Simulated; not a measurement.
# Ba2PbBr6, r2SCAN: a self-consistent calculation at fixed positions

Program: an electronic-structure code (development build), plane waves with its own PAW datasets. The cell is a known structure type with other elements put in, then strained and with its atoms displaced. It was generated, and needn't be a real material.

## Input

Lengths are in Å, energies in eV and positions fractional. Keys for the starting density, mixing and convergence are left out.

```yaml
crystal:
  lattice:
    - [0.112311, 5.23802, 5.196974]
    - [5.510946, 0.081151, 5.228134]
    - [5.341457, 5.099691, 0.25064]
  atoms:
    - { symbol: Ba, position: [0.221465, 0.240212, 0.30714] }
    - { symbol: Ba, position: [0.749469, 0.734191, 0.732117] }
    - { symbol: Pb, position: [0.004713, 0.999363, 0.993674] }
    - { symbol: Br, position: [0.806893, 0.227171, 0.217117] }
    - { symbol: Br, position: [0.214798, 0.772616, 0.242911] }
    - { symbol: Br, position: [0.263096, 0.739066, 0.744935] }
    - { symbol: Br, position: [0.787432, 0.225808, 0.770392] }
    - { symbol: Br, position: [0.255551, 0.252015, 0.723247] }
    - { symbol: Br, position: [0.775305, 0.75619, 0.205044] }
kpoints:
  mp_grid: { grid: [3, 3, 3], shift: [0.5, 0.0, 0.5] }
magnetization:
  spin_polarized: false
scf:
  occupations: { method: fermi_dirac }
  lower_state_search: "off"
hamiltonian:
  pseudopotentials: { kind: paw }
  xc: r2scan
basis:
  ecutwfc: 500
```

## Result

- Free energy: -40615.5710 eV per cell, -4512.8412 eV per atom (its zero depends on the PAW datasets)
- Energy extrapolated to zero smearing: -40615.5504 eV per cell
- Valence electrons: 76
- k-points at the start of the run: 14
- Spin: not polarised

Electrons near each atom are the smooth valence density's integral over a sphere (radii in Å: Ba 1.40, Pb 1.40, Br 1.40). The spheres may overlap, only waves up to 11 Å⁻¹ are summed, and the values aren't ionic charges.

| Atom | Electrons |
|---|---|
| Ba 1 | 7.28 |
| Ba 2 | 7.26 |
| Pb 3 | 12.85 |
| Br 4 | 6.29 |
| Br 5 | 6.36 |
| Br 6 | 6.17 |
| Br 7 | 6.46 |
| Br 8 | 6.24 |
| Br 9 | 6.29 |

Long-wave Fourier components of the smooth valence density, as its integral over the cell times exp(-iG·r), in electrons:

| h k l | d, Å | Re | Im |
|---|---|---|---|
| 1 1 1 | 6.166 | 16.0 | 0.23 |
| 0 1 0 | 6.029 | 13.5 | 0.12 |
| 1 0 0 | 5.994 | 17.6 | -0.78 |
| 0 0 1 | 5.777 | 10.6 | 1.11 |
| 0 1 1 | 5.364 | 9.44 | 0.47 |
| 1 0 1 | 5.124 | 9.34 | 1.29 |
| 1 1 0 | 5.078 | 8.93 | -2.45 |
| 1 2 1 | 3.792 | 10.4 | -0.47 |
| 1 -1 0 | 3.729 | 11.4 | 1.79 |
| 2 1 1 | 3.688 | 10.6 | -0.24 |
| 1 1 2 | 3.682 | 9.44 | 2.13 |
| 1 0 -1 | 3.592 | 10.4 | 6.37 |
| 0 1 -1 | 3.531 | 9.98 | 2.86 |
| 1 2 2 | 3.257 | 4.66 | 0.23 |

This state isn't known to be the ground state.
